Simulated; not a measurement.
# Cu2Bi4O8, a composed functional: a self-consistent calculation at fixed positions

Program: an electronic-structure code (development build), plane waves with its own PAW datasets. The cell is a slab in vacuum. It was generated, and needn't be a real material.

## Input

Lengths are in Å, energies in eV and positions fractional. Keys for the starting density, mixing and convergence are left out.

```yaml
crystal:
  lattice:
    - [6.828603, 0.0, 0.0]
    - [-1.243796, 6.964079, 0.0]
    - [0.0, 0.0, 21.11600162]
  atoms:
    - { symbol: Cu, position: [0.028429, 0.004775, 0.40253833] }
    - { symbol: Cu, position: [0.159937, 0.838547, 0.51428504] }
    - { symbol: Bi, position: [0.893529, 0.427098, 0.43790056] }
    - { symbol: Bi, position: [0.497896, 0.853502, 0.40615579] }
    - { symbol: Bi, position: [0.319725, 0.322685, 0.51930694] }
    - { symbol: Bi, position: [0.705702, 0.94013, 0.55543399] }
    - { symbol: O, position: [0.085255, 0.035948, 0.54422485] }
    - { symbol: O, position: [0.87878, 0.717052, 0.52265814] }
    - { symbol: O, position: [0.20665, 0.600556, 0.47689383] }
    - { symbol: O, position: [0.433425, 0.965237, 0.48162081] }
    - { symbol: O, position: [0.151165, 0.217075, 0.41311464] }
    - { symbol: O, position: [0.789048, 0.99611, 0.44631213] }
    - { symbol: O, position: [0.180728, 0.444673, 0.59746167] }
    - { symbol: O, position: [0.563019, 0.640064, 0.57560155] }
kpoints:
  mp_grid: { grid: [3, 3, 1], shift: [0.0, 0.0, 0.0] }
magnetization:
  spin_polarized: false
scf:
  occupations: { method: methfessel_paxton, width: 0.0549 }
  lower_state_search: "off"
hamiltonian:
  pseudopotentials: { kind: paw }
  xc:
    exchange: { pbe: { weight: 1.0, kappa: 0.555, mu: 0.1993 } }
    correlation: lyp
efield:
  axis: 3
  dipole_correction: true
  amplitude: 0.079
basis:
  ecutwfc: 420
```

## Result

- Free energy: -67071.4409 eV per cell, -4790.8172 eV per atom (its zero depends on the PAW datasets)
- Energy extrapolated to zero smearing: -67071.4405 eV per cell
- Valence electrons: 146
- k-points at the start of the run: 5
- Spin: not polarised

Electrons near each atom are the smooth valence density's integral over a sphere (radii in Å: Cu 1.40, Bi 1.40, O 0.95). The spheres may overlap, only waves up to 11 Å⁻¹ are summed, and the values aren't ionic charges.

| Atom | Electrons |
|---|---|
| Cu 1 | 19.57 |
| Cu 2 | 19.45 |
| Bi 3 | 12.49 |
| Bi 4 | 13.01 |
| Bi 5 | 12.58 |
| Bi 6 | 12.60 |
| O 7 | 5.63 |
| O 8 | 5.46 |
| O 9 | 5.52 |
| O 10 | 5.75 |
| O 11 | 5.68 |
| O 12 | 5.59 |
| O 13 | 5.33 |
| O 14 | 5.36 |

Long-wave Fourier components of the smooth valence density, as its integral over the cell times exp(-iG·r), in electrons:

| h k l | d, Å | Re | Im |
|---|---|---|---|
| 0 0 1 | 21.116 | -133 | -14.0 |
| 0 0 2 | 10.558 | 98.7 | 21.3 |
| 0 0 3 | 7.039 | -55.0 | -18.5 |
| 0 1 0 | 6.964 | 32.7 | 18.2 |
| 1 0 0 | 6.722 | 22.8 | -18.9 |
| 0 1 1 | 6.614 | -31.0 | -29.4 |
| 0 1 -1 | 6.614 | -26.9 | -5.33 |
| 1 0 1 | 6.405 | -20.3 | 9.48 |
| 1 0 -1 | 6.405 | -20.8 | 26.7 |
| 0 1 2 | 5.813 | 23.6 | 33.1 |
| 0 1 -2 | 5.813 | 14.6 | -2.88 |
| 1 0 2 | 5.670 | 13.7 | -1.74 |
| 1 0 -2 | 5.670 | 15.1 | -30.8 |
| 1 -1 0 | 5.327 | 13.3 | 12.2 |

This state isn't known to be the ground state.
